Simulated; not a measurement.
# Cu2Bi2PrBa, a composed functional: a self-consistent calculation at fixed positions

Program: an electronic-structure code (development build), plane waves with its own PAW datasets. The cell is a crystal's, with a point defect. It was generated, and needn't be a real material.

## Input

Lengths are in Å, energies in eV and positions fractional. Keys for the starting density, mixing and convergence are left out.

```yaml
crystal:
  lattice:
    - [4.760288, 0.066631, -0.004463]
    - [-2.32244, 3.999466, 0.005584]
    - [-0.008913, 0.007731, 9.506382]
  atoms:
    - { symbol: Cu, position: [0.350422, 0.637118, 0.75037] }
    - { symbol: Cu, position: [0.629882, 0.261621, 0.252737] }
    - { symbol: Bi, position: [0.278595, 0.627179, 0.21698] }
    - { symbol: Bi, position: [0.701378, 0.318698, 0.724285] }
    - { symbol: Pr, position: [0.997894, 0.963626, 0.009772] }
    - { symbol: Ba, position: [0.027058, 0.011444, 0.519303] }
kpoints:
  mp_grid: { grid: [4, 5, 2], shift: [0.0, 0.5, 0.5] }
magnetization:
  spin_polarized: false
scf:
  occupations: { method: fermi_dirac }
  lower_state_search: "off"
hamiltonian:
  pseudopotentials: { kind: paw }
  xc: { exchange: slater, correlation: none }
basis:
  ecutwfc: 420
```

## Result

- Free energy: -48897.0934 eV per cell, -8149.5156 eV per atom (its zero depends on the PAW datasets)
- Energy extrapolated to zero smearing: -48896.7654 eV per cell
- Valence electrons: 91
- k-points at the start of the run: 20
- Spin: not polarised

Electrons near each atom are the smooth valence density's integral over a sphere (radii in Å: Cu 1.40, Bi 1.40, Pr 1.40, Ba 1.40). The spheres may overlap, only waves up to 11 Å⁻¹ are summed, and the values aren't ionic charges.

| Atom | Electrons |
|---|---|
| Cu 1 | 18.38 |
| Cu 2 | 18.36 |
| Bi 3 | 12.97 |
| Bi 4 | 12.98 |
| Pr 5 | 10.29 |
| Ba 6 | 7.36 |

Long-wave Fourier components of the smooth valence density, as its integral over the cell times exp(-iG·r), in electrons:

| h k l | d, Å | Re | Im |
|---|---|---|---|
| 0 0 1 | 9.506 | 3.34 | 0.47 |
| 0 0 2 | 4.753 | -40.2 | -10.1 |
| 1 0 0 | 4.150 | -12.7 | -2.42 |
| 1 -1 0 | 4.048 | -15.6 | 3.14 |
| 0 1 0 | 4.032 | -10.5 | -4.48 |
| 1 0 -1 | 3.804 | -3.01 | -3.28 |
| 1 0 1 | 3.802 | 8.66 | -2.42 |
| 1 -1 -1 | 3.728 | 15.5 | -3.81 |
| 1 -1 1 | 3.721 | -10.5 | 7.49 |
| 0 1 1 | 3.714 | -10.7 | -1.33 |
| 0 1 -1 | 3.709 | 13.7 | 11.5 |
| 0 0 3 | 3.169 | 2.15 | -0.41 |
| 1 0 -2 | 3.127 | 33.1 | 1.24 |
| 1 0 2 | 3.125 | 30.6 | 0.04 |

This state isn't known to be the ground state.
